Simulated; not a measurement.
# Yb2Te2, PBE: a self-consistent calculation at fixed positions

Program: an electronic-structure code (development build), plane waves with its own PAW datasets. The cell matches entry 1010893 of the Crystallography Open Database, at 1.041 times its volume per atom.

## Input

Lengths are in Å, energies in eV and positions fractional. Keys for the starting density, mixing and convergence are left out.

```yaml
crystal:
  lattice:
    - [3.21269045, 6.42538089, 3.21269045]
    - [3.21269045, 0.0, 3.21269045]
    - [-3.21269045, 0.0, 3.21269045]
  atoms:
    - { symbol: Yb, position: [0.0, 0.0, 0.0], spin: 1.0 }
    - { symbol: Yb, position: [0.5, 0.0, 0.5], spin: 1.0 }
    - { symbol: Te, position: [0.0, 0.5, 0.5] }
    - { symbol: Te, position: [0.5, 0.5, 0.0] }
kpoints:
  mp_grid: { grid: [3, 5, 4], shift: [0.0, 0.0, 0.5] }
magnetization:
  spin_polarized: true
scf:
  occupations: { method: fermi_dirac }
  lower_state_search: "off"
hamiltonian:
  pseudopotentials: { kind: paw }
  xc: pbe
basis:
  ecutwfc: 420
```

## Result

- Free energy: -41556.0648 eV per cell, -10389.0162 eV per atom (its zero depends on the PAW datasets)
- Energy extrapolated to zero smearing: -41556.0143 eV per cell
- Valence electrons: 80
- k-points at the start of the run: 16
- Spin: collinear, with every site's spin moment under 0.01 μB

Electrons near each atom are the smooth valence density's integral over a sphere (radii in Å: Yb 1.40, Te 1.40). The spheres may overlap, only waves up to 11 Å⁻¹ are summed, and the values aren't ionic charges.

| Atom | Electrons |
|---|---|
| Yb 1 | 21.99 |
| Yb 2 | 21.99 |
| Te 3 | 14.23 |
| Te 4 | 14.23 |

Long-wave Fourier components of the smooth valence density, as its integral over the cell times exp(-iG·r), in electrons:

| h k l | d, Å | Re | Im |
|---|---|---|---|
| 0 1 0 | 3.710 | 14.4 | 0.00 |
| 1 0 1 | 3.710 | 14.4 | 0.00 |
| 1 0 -1 | 3.710 | 14.4 | 0.00 |
| 2 1 0 | 3.710 | 14.4 | 0.00 |
| 1 1 1 | 3.213 | 54.2 | 0.00 |
| 1 1 -1 | 3.213 | 54.2 | 0.00 |
| 2 0 0 | 3.213 | 54.2 | 0.00 |
| 0 0 2 | 2.272 | 41.1 | 0.00 |
| 2 2 0 | 2.272 | 41.1 | 0.00 |
| 1 -1 -1 | 2.272 | 41.1 | 0.00 |
| 3 1 1 | 2.272 | 41.1 | 0.00 |
| 3 1 -1 | 2.272 | 41.1 | 0.00 |
| 1 -1 1 | 2.272 | 41.1 | 0.00 |
| 0 1 2 | 1.937 | 11.9 | 0.00 |

This state isn't known to be the ground state.
